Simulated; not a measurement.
# Mn2N2, PBE: a self-consistent calculation at fixed positions

Program: an electronic-structure code (development build), plane waves with its own PAW datasets. The cell is a known structure type with other elements put in, at an estimated volume. It was generated, and needn't be a real material.

## Input

Lengths are in Å, energies in eV and positions fractional. Keys for the starting density, mixing and convergence are left out.

```yaml
crystal:
  lattice:
    - [0.0, 2.110133, 2.110133]
    - [2.110133, 0.0, 2.110133]
    - [4.220266, 4.220266, 0.0]
  atoms:
    - { symbol: Mn, position: [0.0, 0.0, 0.0], spin: 4.5 }
    - { symbol: Mn, position: [0.0, 0.0, 0.5], spin: 4.5 }
    - { symbol: "N", position: [0.5, 0.5, 0.25] }
    - { symbol: "N", position: [0.5, 0.5, 0.75] }
kpoints:
  mp_grid: { grid: [7, 7, 4], shift: [0.5, 0.5, 0.0] }
magnetization:
  spin_polarized: true
scf:
  occupations: { method: cold, width: 0.0462 }
hamiltonian:
  pseudopotentials: { kind: paw }
  xc: pbe
basis:
  ecutwfc: 420
```

## Result

- Free energy: -8566.3498 eV per cell, -2141.5874 eV per atom (its zero depends on the PAW datasets)
- Energy extrapolated to zero smearing: -8566.3496 eV per cell
- Valence electrons: 40
- k-points at the start of the run: 60
- Spin: collinear
- Total spin moment of the cell: about 6.7 μB

Electrons near each atom are the smooth valence density's integral over a sphere (radii in Å: Mn 1.40, N 1.02). The spheres may overlap, only waves up to 11 Å⁻¹ are summed, and the values aren't ionic charges. The spin moments are the program's own, from other spheres that don't overlap.

| Atom | Electrons | Spin moment, μB |
|---|---|---|
| Mn 1 | 14.84 | 2.97 |
| Mn 2 | 14.84 | 2.97 |
| N 3 | 4.91 | 0.04 |
| N 4 | 4.91 | 0.04 |

Long-wave Fourier components of the smooth valence density, as its integral over the cell times exp(-iG·r), in electrons:

| h k l | d, Å | Re | Im |
|---|---|---|---|
| 0 0 2 | 2.437 | 12.4 | 0.00 |
| 0 1 0 | 2.437 | 12.4 | 0.00 |
| 1 0 0 | 2.437 | 12.4 | 0.00 |
| 1 1 2 | 2.437 | 12.4 | 0.00 |
| 0 1 2 | 2.110 | 20.3 | 0.00 |
| 1 0 2 | 2.110 | 20.3 | 0.00 |
| 1 1 0 | 2.110 | 20.3 | 0.00 |
| 0 1 -2 | 1.492 | 12.4 | 0.00 |
| 1 0 -2 | 1.492 | 12.4 | 0.00 |
| 1 1 4 | 1.492 | 12.4 | 0.00 |
| 1 2 2 | 1.492 | 12.4 | 0.00 |
| 1 -1 0 | 1.492 | 12.4 | 0.00 |
| 2 1 2 | 1.492 | 12.4 | 0.00 |
| 0 1 4 | 1.272 | 6.64 | 0.00 |

This state isn't known to be the ground state.
